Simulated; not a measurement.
# Ni4Hf2, r2SCAN: a self-consistent calculation at fixed positions

Program: an electronic-structure code (development build), plane waves with its own PAW datasets. The cell is a known structure type with other elements put in, then strained and with its atoms displaced. It was generated, and needn't be a real material.

## Input

Lengths are in Å, energies in eV and positions fractional. Keys for the starting density, mixing and convergence are left out.

```yaml
crystal:
  lattice:
    - [0.151923, 3.475182, 3.439823]
    - [3.68554, -0.002224, 3.59397]
    - [3.707916, 3.651705, -0.0246]
  atoms:
    - { symbol: Ni, position: [0.590163, 0.612325, 0.674386] }
    - { symbol: Ni, position: [0.155111, 0.727528, 0.565017] }
    - { symbol: Ni, position: [0.624888, 0.608705, 0.055839] }
    - { symbol: Ni, position: [0.66341, 0.178647, 0.573809] }
    - { symbol: Hf, position: [0.97947, 0.961824, 0.067852] }
    - { symbol: Hf, position: [0.269443, 0.235651, 0.277468] }
kpoints:
  mp_grid: { grid: [5, 4, 4], shift: [0.0, 0.5, 0.5] }
magnetization:
  spin_polarized: false
scf:
  occupations: { method: gaussian, width: 0.192 }
  lower_state_search: "off"
hamiltonian:
  pseudopotentials: { kind: paw }
  xc: r2scan
basis:
  ecutwfc: 500
```

## Result

- Free energy: -54847.3551 eV per cell, -9141.2259 eV per atom (its zero depends on the PAW datasets)
- Energy extrapolated to zero smearing: -54847.3176 eV per cell
- Valence electrons: 124
- k-points at the start of the run: 40
- Spin: not polarised

Electrons near each atom are the smooth valence density's integral over a sphere (radii in Å: Ni 1.38, Hf 1.40). The spheres may overlap, only waves up to 11 Å⁻¹ are summed, and the values aren't ionic charges.

| Atom | Electrons |
|---|---|
| Ni 1 | 18.09 |
| Ni 2 | 17.99 |
| Ni 3 | 17.99 |
| Ni 4 | 17.81 |
| Hf 5 | 23.95 |
| Hf 6 | 24.04 |

Long-wave Fourier components of the smooth valence density, as its integral over the cell times exp(-iG·r), in electrons:

| h k l | d, Å | Re | Im |
|---|---|---|---|
| 0 0 1 | 4.207 | -5.35 | -7.49 |
| 0 1 0 | 4.174 | 2.70 | 5.51 |
| 1 1 1 | 4.165 | 4.09 | 2.04 |
| 1 0 0 | 3.938 | -5.41 | 1.93 |
| 0 1 1 | 3.616 | -15.0 | -3.17 |
| 1 0 1 | 3.558 | -9.17 | -1.56 |
| 1 1 0 | 3.524 | 23.5 | 1.07 |
| 1 1 2 | 2.602 | 34.5 | -19.7 |
| 1 2 1 | 2.573 | 23.3 | 3.53 |
| 0 1 -1 | 2.571 | 23.4 | 19.4 |
| 1 0 -1 | 2.477 | 27.1 | 20.0 |
| 1 -1 0 | 2.475 | 30.6 | -10.9 |
| 2 1 1 | 2.441 | 28.2 | 1.55 |
| 1 2 2 | 2.215 | 30.9 | -21.4 |

This state isn't known to be the ground state.
